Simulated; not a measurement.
# In2Se4Bi2, a composed functional: a self-consistent calculation at fixed positions

Program: an electronic-structure code (development build), plane waves with its own PAW datasets. The cell is a known structure type with other elements put in, at an estimated volume. It was generated, and needn't be a real material.

## Input

Lengths are in Å, energies in eV and positions fractional. Keys for the starting density, mixing and convergence are left out.

```yaml
crystal:
  lattice:
    - [-4.07865, 4.07865, 3.456029]
    - [4.07865, -4.07865, 3.456029]
    - [4.07865, 4.07865, -3.456029]
  atoms:
    - { symbol: In, position: [0.75, 0.25, 0.5] }
    - { symbol: In, position: [0.25, 0.75, 0.5] }
    - { symbol: Se, position: [0.674, 0.174, 0.848] }
    - { symbol: Se, position: [0.174, 0.326, 0.5] }
    - { symbol: Se, position: [0.326, 0.826, 0.152] }
    - { symbol: Se, position: [0.826, 0.674, 0.5] }
    - { symbol: Bi, position: [0.25, 0.25, 0.0] }
    - { symbol: Bi, position: [0.75, 0.75, 0.0] }
kpoints:
  mp_grid: { grid: [4, 4, 3], shift: [0.0, 0.0, 0.0] }
magnetization:
  spin_polarized: false
scf:
  occupations: { method: fermi_dirac }
  lower_state_search: "off"
hamiltonian:
  pseudopotentials: { kind: paw }
  xc: { exchange: { pbe: 0.47, b88: 0.53 }, correlation: vwn5 }
total_charge: 2
basis:
  ecutwfc: 420
```

## Result

- Free energy: -58441.0648 eV per cell, -7305.1331 eV per atom (its zero depends on the PAW datasets)
- Energy extrapolated to zero smearing: -58441.0001 eV per cell
- Valence electrons: 118
- k-points at the start of the run: 17
- Spin: not polarised

Electrons near each atom are the smooth valence density's integral over a sphere (radii in Å: In 1.40, Se 1.40, Bi 1.40). The spheres may overlap, only waves up to 11 Å⁻¹ are summed, and the values aren't ionic charges.

| Atom | Electrons |
|---|---|
| In 1 | 11.40 |
| In 2 | 11.40 |
| Se 3 | 14.86 |
| Se 4 | 14.86 |
| Se 5 | 14.86 |
| Se 6 | 14.86 |
| Bi 7 | 12.45 |
| Bi 8 | 12.45 |

Long-wave Fourier components of the smooth valence density, as its integral over the cell times exp(-iG·r), in electrons:

| h k l | d, Å | Re | Im |
|---|---|---|---|
| 0 0 1 | 5.768 | -9.45 | 0.00 |
| 1 -1 0 | 5.768 | -9.46 | 0.00 |
| 1 -1 1 | 4.079 | 9.41 | 0.00 |
| 1 -1 -1 | 4.079 | 9.41 | 0.00 |
| 1 1 -1 | 3.456 | 13.1 | 0.00 |
| 0 1 1 | 3.226 | 33.1 | 0.00 |
| 0 1 -2 | 3.226 | -33.1 | 0.00 |
| 1 0 1 | 3.226 | -33.1 | 0.00 |
| 1 0 -2 | 3.226 | 33.1 | 0.00 |
| 1 -2 0 | 3.226 | -33.1 | 0.00 |
| 1 -2 1 | 3.226 | 33.1 | 0.00 |
| 2 -1 0 | 3.226 | 33.1 | 0.00 |
| 2 -1 -1 | 3.226 | -33.1 | 0.00 |
| 0 2 -1 | 2.965 | -9.53 | 0.00 |

This state isn't known to be the ground state.
